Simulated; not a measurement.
# ErSe2Rb, PBE: a self-consistent calculation at fixed positions

Program: an electronic-structure code (development build), plane waves with its own PAW datasets. The cell is a known structure type with other elements put in, at an estimated volume. It was generated, and needn't be a real material.

## Input

Lengths are in Å, energies in eV and positions fractional. Keys for the starting density, mixing and convergence are left out.

```yaml
crystal:
  lattice:
    - [4.124342, 0.0, 0.0]
    - [-2.062171, 3.571787, 0.0]
    - [0.0, -2.381188, 7.78633]
  atoms:
    - { symbol: Er, position: [0.5, 0.0, 0.5] }
    - { symbol: Se, position: [0.2311, 0.4622, 0.6933] }
    - { symbol: Se, position: [0.7689, 0.5378, 0.3067] }
    - { symbol: Rb, position: [0.0, 0.0, 0.0] }
kpoints:
  mp_grid: { grid: [5, 5, 3], shift: [0.0, 0.0, 0.0] }
magnetization:
  spin_polarized: false
scf:
  occupations: { method: fermi_dirac, width: 0.0135 }
  lower_state_search: "off"
hamiltonian:
  pseudopotentials: { kind: paw }
  xc: pbe
basis:
  ecutwfc: 420
```

## Result

- Free energy: -26297.3516 eV per cell, -6574.3379 eV per atom (its zero depends on the PAW datasets)
- Energy extrapolated to zero smearing: -26297.3390 eV per cell
- Valence electrons: 63
- k-points at the start of the run: 24
- Spin: not polarised

Electrons near each atom are the smooth valence density's integral over a sphere (radii in Å: Er 1.40, Se 1.40, Rb 1.40). The spheres may overlap, only waves up to 11 Å⁻¹ are summed, and the values aren't ionic charges.

| Atom | Electrons |
|---|---|
| Er 1 | 20.00 |
| Se 2 | 15.12 |
| Se 3 | 15.12 |
| Rb 4 | 7.50 |

Long-wave Fourier components of the smooth valence density, as its integral over the cell times exp(-iG·r), in electrons:

| h k l | d, Å | Re | Im |
|---|---|---|---|
| 0 0 1 | 7.786 | -23.1 | 0.00 |
| 0 0 2 | 3.893 | 2.95 | 0.00 |
| 0 1 -1 | 3.531 | -8.03 | 0.00 |
| 1 0 0 | 3.531 | -8.03 | 0.00 |
| 1 -1 0 | 3.531 | -8.03 | 0.00 |
| 0 1 0 | 3.416 | -2.49 | 0.00 |
| 1 0 -1 | 3.416 | -2.49 | 0.00 |
| 1 -1 1 | 3.416 | -2.49 | 0.00 |
| 1 0 1 | 3.047 | 38.6 | 0.00 |
| 1 -1 -1 | 3.047 | 38.6 | 0.00 |
| 0 1 -2 | 3.047 | 38.6 | 0.00 |
| 0 1 1 | 2.837 | 1.63 | 0.00 |
| 1 0 -2 | 2.837 | 1.63 | 0.00 |
| 1 -1 2 | 2.837 | 1.63 | 0.00 |

This state isn't known to be the ground state.
